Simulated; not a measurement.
# Bi2Pb4I2Sr2, PBE: a self-consistent calculation at fixed positions

Program: an electronic-structure code (development build), plane waves with its own PAW datasets. The cell is a known structure type with other elements put in, then strained and with its atoms displaced. It was generated, and needn't be a real material.

## Input

Lengths are in Å, energies in eV and positions fractional. Keys for the starting density, mixing and convergence are left out.

```yaml
crystal:
  lattice:
    - [6.727206, -0.021188, -0.078391]
    - [3.38716, -7.12429, -0.003082]
    - [0.076739, 0.031798, -6.185369]
  atoms:
    - { symbol: Bi, position: [0.062415, 0.844256, 0.740917] }
    - { symbol: Bi, position: [0.914712, 0.158463, 0.256271] }
    - { symbol: Pb, position: [0.247642, 0.009523, 0.97919] }
    - { symbol: Pb, position: [0.756763, 0.016718, 0.490112] }
    - { symbol: Pb, position: [0.747069, 0.994522, 0.996652] }
    - { symbol: Pb, position: [0.254718, 0.022889, 0.487749] }
    - { symbol: I, position: [0.763471, 0.491658, 0.734309] }
    - { symbol: I, position: [0.263965, 0.48655, 0.217214] }
    - { symbol: Sr, position: [0.399622, 0.228354, 0.718551] }
    - { symbol: Sr, position: [0.602779, 0.802218, 0.246487] }
kpoints:
  mp_grid: { grid: [3, 3, 3], shift: [0.5, 0.5, 0.5] }
magnetization:
  spin_polarized: false
scf:
  occupations: { method: fermi_dirac }
  lower_state_search: "off"
hamiltonian:
  pseudopotentials: { kind: paw }
  xc: pbe
basis:
  ecutwfc: 420
```

## Result

- Free energy: -94517.8847 eV per cell, -9451.7885 eV per atom (its zero depends on the PAW datasets)
- Energy extrapolated to zero smearing: -94517.7903 eV per cell
- Valence electrons: 140
- k-points at the start of the run: 14
- Spin: not polarised

Electrons near each atom are the smooth valence density's integral over a sphere (radii in Å: Bi 1.40, Pb 1.40, I 1.40, Sr 1.40). The spheres may overlap, only waves up to 11 Å⁻¹ are summed, and the values aren't ionic charges.

| Atom | Electrons |
|---|---|
| Bi 1 | 13.39 |
| Bi 2 | 13.52 |
| Pb 3 | 12.49 |
| Pb 4 | 12.85 |
| Pb 5 | 12.64 |
| Pb 6 | 12.58 |
| I 7 | 15.08 |
| I 8 | 15.08 |
| Sr 9 | 8.43 |
| Sr 10 | 8.46 |

Long-wave Fourier components of the smooth valence density, as its integral over the cell times exp(-iG·r), in electrons:

| h k l | d, Å | Re | Im |
|---|---|---|---|
| 0 1 0 | 7.113 | 36.6 | -5.96 |
| 0 0 1 | 6.184 | -1.07 | 0.23 |
| 1 1 0 | 6.096 | 7.65 | 2.69 |
| 1 0 0 | 6.065 | 9.59 | 1.68 |
| 0 1 -1 | 4.691 | 3.87 | 4.77 |
| 0 1 1 | 4.643 | -8.03 | 2.21 |
| 1 0 1 | 4.388 | -7.99 | -0.04 |
| 1 1 1 | 4.380 | 7.06 | 2.62 |
| 1 1 -1 | 4.304 | -8.59 | 3.04 |
| 1 0 -1 | 4.274 | 6.99 | -5.89 |
| 1 2 0 | 3.888 | 4.62 | -0.71 |
| 1 -1 0 | 3.864 | 8.53 | 0.60 |
| 0 2 0 | 3.557 | 40.3 | 0.44 |
| 2 1 0 | 3.363 | 16.8 | 1.82 |

This state isn't known to be the ground state.
